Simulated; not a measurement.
# C6Sc2Al6, r2SCAN: a self-consistent calculation at fixed positions

Program: an electronic-structure code (development build), plane waves with its own PAW datasets. The cell is a slab in vacuum. It was generated, and needn't be a real material.

## Input

Lengths are in Å, energies in eV and positions fractional. Keys for the starting density, mixing and convergence are left out.

```yaml
crystal:
  lattice:
    - [3.309239, 0.0, 0.0]
    - [-1.688329, -2.866451, 0.0]
    - [0.0, 0.0, 28.388618]
  atoms:
    - { symbol: C, position: [0.6163, 0.295934, 0.328127] }
    - { symbol: C, position: [0.359839, 0.663816, 0.03232] }
    - { symbol: C, position: [0.688675, 0.412778, 0.514828] }
    - { symbol: C, position: [0.277397, 0.671351, 0.226173] }
    - { symbol: C, position: [0.705044, 0.337996, 0.130155] }
    - { symbol: C, position: [0.377409, 0.694083, 0.416672] }
    - { symbol: Sc, position: [0.006768, 0.072398, 0.177174] }
    - { symbol: Sc, position: [0.952514, 0.989505, 0.469254] }
    - { symbol: Al, position: [0.658858, 0.357444, 0.260102] }
    - { symbol: Al, position: [0.30717, 0.639665, 0.546063] }
    - { symbol: Al, position: [0.658386, 0.377865, 0.391666] }
    - { symbol: Al, position: [0.338922, 0.636496, 0.108398] }
    - { symbol: Al, position: [0.670873, 0.371995, 0.031913] }
    - { symbol: Al, position: [0.336249, 0.683623, 0.320157] }
kpoints:
  mp_grid: { grid: [6, 6, 1], shift: [0.0, 0.5, 0.0] }
magnetization:
  spin_polarized: false
scf:
  occupations: { method: cold, width: 0.0221 }
  lower_state_search: "off"
hamiltonian:
  pseudopotentials: { kind: paw }
  xc: r2scan
basis:
  ecutwfc: 500
```

## Result

- Free energy: -9034.5469 eV per cell, -645.3248 eV per atom (its zero depends on the PAW datasets)
- Energy extrapolated to zero smearing: -9034.5466 eV per cell
- Valence electrons: 64
- k-points at the start of the run: 18
- Spin: not polarised

Electrons near each atom are the smooth valence density's integral over a sphere (radii in Å: C 1.06, Sc 1.40, Al 1.40). The spheres may overlap, only waves up to 11 Å⁻¹ are summed, and the values aren't ionic charges.

| Atom | Electrons |
|---|---|
| C 1 | 4.38 |
| C 2 | 4.00 |
| C 3 | 3.93 |
| C 4 | 3.85 |
| C 5 | 4.05 |
| C 6 | 3.97 |
| Sc 7 | 10.02 |
| Sc 8 | 9.96 |
| Al 9 | 2.92 |
| Al 10 | 2.37 |
| Al 11 | 3.29 |
| Al 12 | 3.00 |
| Al 13 | 2.99 |
| Al 14 | 3.24 |

Long-wave Fourier components of the smooth valence density, as its integral over the cell times exp(-iG·r), in electrons:

| h k l | d, Å | Re | Im |
|---|---|---|---|
| 0 0 1 | 28.389 | -9.31 | -33.7 |
| 0 0 2 | 14.194 | 8.15 | -5.20 |
| 0 0 3 | 9.463 | -16.6 | -8.15 |
| 0 0 4 | 7.097 | 6.74 | 8.22 |
| 0 0 5 | 5.678 | 0.27 | -1.20 |
| 0 0 6 | 4.731 | 12.3 | -0.80 |
| 0 0 7 | 4.056 | -0.28 | -12.8 |
| 0 0 8 | 3.549 | -3.26 | -1.51 |
| 0 0 9 | 3.154 | 0.04 | -3.01 |
| 1 -1 0 | 2.881 | 4.00 | 3.32 |
| 0 1 0 | 2.866 | 2.76 | -1.47 |
| 1 -1 1 | 2.866 | -1.45 | 1.32 |
| 1 -1 -1 | 2.866 | -5.82 | 3.47 |
| 0 1 1 | 2.852 | -4.95 | -2.50 |

This state isn't known to be the ground state.
